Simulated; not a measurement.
# GdCo5, a composed functional: a self-consistent calculation at fixed positions

Program: an electronic-structure code (development build), plane waves with its own PAW datasets. The cell is a crystal's, with a point defect. It was generated, and needn't be a real material.

## Input

Lengths are in Å, energies in eV and positions fractional. Keys for the starting density, mixing and convergence are left out.

```yaml
crystal:
  lattice:
    - [2.534863, 4.357677, -0.003555]
    - [-2.536367, 4.358546, 0.004583]
    - [-0.006592, 0.000481, 4.092189]
  atoms:
    - { symbol: Gd, position: [0.01738, 0.027318, 0.949622] }
    - { symbol: Co, position: [0.539127, 0.457718, 0.496194] }
    - { symbol: Co, position: [0.530509, 0.989187, 0.516871] }
    - { symbol: Co, position: [0.973327, 0.541425, 0.54348] }
    - { symbol: Co, position: [0.294756, 0.359889, 0.017112] }
    - { symbol: Co, position: [0.643302, 0.697177, 0.986874] }
kpoints:
  mp_grid: { grid: [4, 4, 5], shift: [0.0, 0.0, 0.5] }
magnetization:
  spin_polarized: false
scf:
  occupations: { method: methfessel_paxton, width: 0.1868 }
hamiltonian:
  pseudopotentials: { kind: paw }
  xc: { exchange: r2scan, correlation: pbesol }
basis:
  ecutwfc: 500
```

## Result

- Free energy: -35024.4608 eV per cell, -5837.4101 eV per atom (its zero depends on the PAW datasets)
- Energy extrapolated to zero smearing: -35024.4587 eV per cell
- Valence electrons: 103
- k-points at the start of the run: 42
- Spin: not polarised

Electrons near each atom are the smooth valence density's integral over a sphere (radii in Å: Gd 1.40, Co 1.39). The spheres may overlap, only waves up to 11 Å⁻¹ are summed, and the values aren't ionic charges.

| Atom | Electrons |
|---|---|
| Gd 1 | 15.88 |
| Co 2 | 16.71 |
| Co 3 | 16.81 |
| Co 4 | 16.82 |
| Co 5 | 16.68 |
| Co 6 | 16.79 |

Long-wave Fourier components of the smooth valence density, as its integral over the cell times exp(-iG·r), in electrons:

| h k l | d, Å | Re | Im |
|---|---|---|---|
| 0 1 0 | 4.384 | -14.4 | 1.14 |
| 1 0 0 | 4.383 | -13.8 | 4.73 |
| 1 1 0 | 4.358 | -17.6 | -0.56 |
| 0 0 1 | 4.092 | -1.37 | 8.80 |
| 0 1 1 | 2.996 | 6.61 | 1.91 |
| 1 0 -1 | 2.995 | 13.7 | -16.1 |
| 0 1 -1 | 2.987 | 11.6 | -2.23 |
| 1 0 1 | 2.987 | 8.66 | -5.49 |
| 1 1 1 | 2.983 | 10.1 | -7.60 |
| 1 1 -1 | 2.983 | 5.19 | -4.24 |
| 1 -1 0 | 2.536 | 18.6 | 1.51 |
| 1 2 0 | 2.521 | 18.7 | -14.1 |
| 2 1 0 | 2.521 | 18.6 | -0.51 |
| 0 2 0 | 2.192 | 25.0 | 2.77 |

This state isn't known to be the ground state.
